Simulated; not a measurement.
# Cu3Ca3As3, r2SCAN: a self-consistent calculation at fixed positions

Program: an electronic-structure code (development build), plane waves with its own PAW datasets. The cell is a known structure type with other elements put in, then strained and with its atoms displaced. It was generated, and needn't be a real material.

## Input

Lengths are in Å, energies in eV and positions fractional. Keys for the starting density, mixing and convergence are left out.

```yaml
crystal:
  lattice:
    - [6.903732, 0.082554, -0.047176]
    - [-3.380372, 5.905236, 0.114091]
    - [-0.027962, 0.061942, 4.060759]
  atoms:
    - { symbol: Cu, position: [0.261298, 0.012675, 0.026198] }
    - { symbol: Cu, position: [0.751382, 0.770366, 0.033408] }
    - { symbol: Cu, position: [0.003969, 0.255815, 0.983927] }
    - { symbol: Ca, position: [0.595437, 0.016212, 0.467979] }
    - { symbol: Ca, position: [0.41628, 0.419243, 0.537267] }
    - { symbol: Ca, position: [0.028433, 0.591725, 0.516515] }
    - { symbol: As, position: [0.330863, 0.670792, 0.975888] }
    - { symbol: As, position: [0.675415, 0.318008, 0.015143] }
    - { symbol: As, position: [0.004796, 0.998418, 0.461961] }
kpoints:
  mp_grid: { grid: [3, 3, 5], shift: [0.0, 0.5, 0.5] }
magnetization:
  spin_polarized: false
scf:
  occupations: { method: fermi_dirac }
  lower_state_search: "off"
hamiltonian:
  pseudopotentials: { kind: paw }
  xc: r2scan
basis:
  ecutwfc: 500
```

## Result

- Free energy: -39959.2375 eV per cell, -4439.9153 eV per atom (its zero depends on the PAW datasets)
- Energy extrapolated to zero smearing: -39959.2372 eV per cell
- Valence electrons: 132
- k-points at the start of the run: 23
- Spin: not polarised

Electrons near each atom are the smooth valence density's integral over a sphere (radii in Å: Cu 1.40, Ca 1.40, As 1.40). The spheres may overlap, only waves up to 11 Å⁻¹ are summed, and the values aren't ionic charges.

| Atom | Electrons |
|---|---|
| Cu 1 | 18.48 |
| Cu 2 | 18.39 |
| Cu 3 | 18.49 |
| Ca 4 | 8.64 |
| Ca 5 | 8.55 |
| Ca 6 | 8.61 |
| As 7 | 14.37 |
| As 8 | 14.33 |
| As 9 | 14.25 |

Long-wave Fourier components of the smooth valence density, as the integral over the cell of the density times exp(-iG·r), in electrons:

| h k l | d, Å | Re | Im |
|---|---|---|---|
| 1 0 0 | 6.032 | 11.4 | -1.49 |
| 0 1 0 | 5.943 | 14.6 | -2.18 |
| 1 -1 0 | 5.907 | 8.56 | 3.31 |
| 0 0 1 | 4.059 | 39.8 | -5.65 |
| 1 1 0 | 3.473 | 8.47 | -14.7 |
| 2 -1 0 | 3.451 | 7.36 | 19.2 |
| 0 1 1 | 3.401 | 2.90 | -10.9 |
| 1 -2 0 | 3.401 | 14.6 | -23.0 |
| 1 -1 -1 | 3.389 | 1.87 | 6.46 |
| 1 0 1 | 3.373 | 2.26 | 0.01 |
| 1 0 -1 | 3.363 | -6.85 | 1.59 |
| 0 1 -1 | 3.305 | -1.75 | 6.96 |
| 1 -1 1 | 3.303 | -8.36 | -1.74 |
| 2 0 0 | 3.016 | -5.74 | -0.95 |

This state isn't known to be the ground state.
